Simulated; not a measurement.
# O3VSm, LDA: a self-consistent calculation at fixed positions

Program: an electronic-structure code (development build), plane waves with its own PAW datasets. The cell is strained, with displaced atoms. It was generated, and needn't be a real material.

## Input

Lengths are in Å, energies in eV and positions fractional. Keys for the starting density, mixing and convergence are left out.

```yaml
crystal:
  lattice:
    - [3.848649, 0.030603, -0.039618]
    - [0.030603, 3.910325, 0.050833]
    - [-0.039618, 0.050833, 3.845909]
  atoms:
    - { symbol: O, position: [0.50389, 0.509041, 0.996348] }
    - { symbol: O, position: [0.989241, 0.509547, 0.501418] }
    - { symbol: O, position: [0.490048, 0.002765, 0.504636] }
    - { symbol: V, position: [0.505196, 0.503332, 0.508342] }
    - { symbol: Sm, position: [0.007657, 0.003621, 0.004737] }
kpoints:
  mp_grid: { grid: [5, 5, 5], shift: [0.5, 0.0, 0.5] }
magnetization:
  spin_polarized: false
scf:
  occupations: { method: fermi_dirac }
  lower_state_search: "off"
hamiltonian:
  pseudopotentials: { kind: paw }
  xc: lda
basis:
  ecutwfc: 420
```

## Result

- Free energy: -12577.4605 eV per cell, -2515.4921 eV per atom (its zero depends on the PAW datasets)
- Energy extrapolated to zero smearing: -12577.0422 eV per cell
- Valence electrons: 47
- k-points at the start of the run: 63
- Spin: not polarised

Electrons near each atom are the smooth valence density's integral over a sphere (radii in Å: O 0.95, V 1.40, Sm 1.40). The spheres may overlap, only waves up to 11 Å⁻¹ are summed, and the values aren't ionic charges.

| Atom | Electrons |
|---|---|
| O 1 | 5.70 |
| O 2 | 5.70 |
| O 3 | 5.68 |
| V 4 | 13.54 |
| Sm 5 | 13.62 |

Long-wave Fourier components of the smooth valence density, as the integral over the cell of the density times exp(-iG·r), in electrons:

| h k l | d, Å | Re | Im |
|---|---|---|---|
| 0 1 0 | 3.909 | -3.99 | 0.47 |
| 1 0 0 | 3.848 | -4.03 | -0.05 |
| 0 0 1 | 3.844 | -4.02 | 0.50 |
| 0 1 1 | 2.778 | 11.6 | -0.95 |
| 1 1 0 | 2.765 | 11.5 | -1.56 |
| 1 0 -1 | 2.748 | 11.5 | 0.27 |
| 1 -1 0 | 2.720 | 11.4 | -1.03 |
| 0 1 -1 | 2.705 | 11.3 | 0.37 |
| 1 0 1 | 2.692 | 11.2 | -1.36 |
| 1 -1 -1 | 2.256 | 10.2 | 0.66 |
| 1 1 1 | 2.248 | 10.2 | -0.08 |
| 1 1 -1 | 2.240 | 10.1 | -0.29 |
| 1 -1 1 | 2.187 | 9.78 | 0.85 |
| 0 2 0 | 1.954 | 19.1 | -1.23 |

This state isn't known to be the ground state. Spin polarisation was switched off, and a magnetic state may lie much lower.
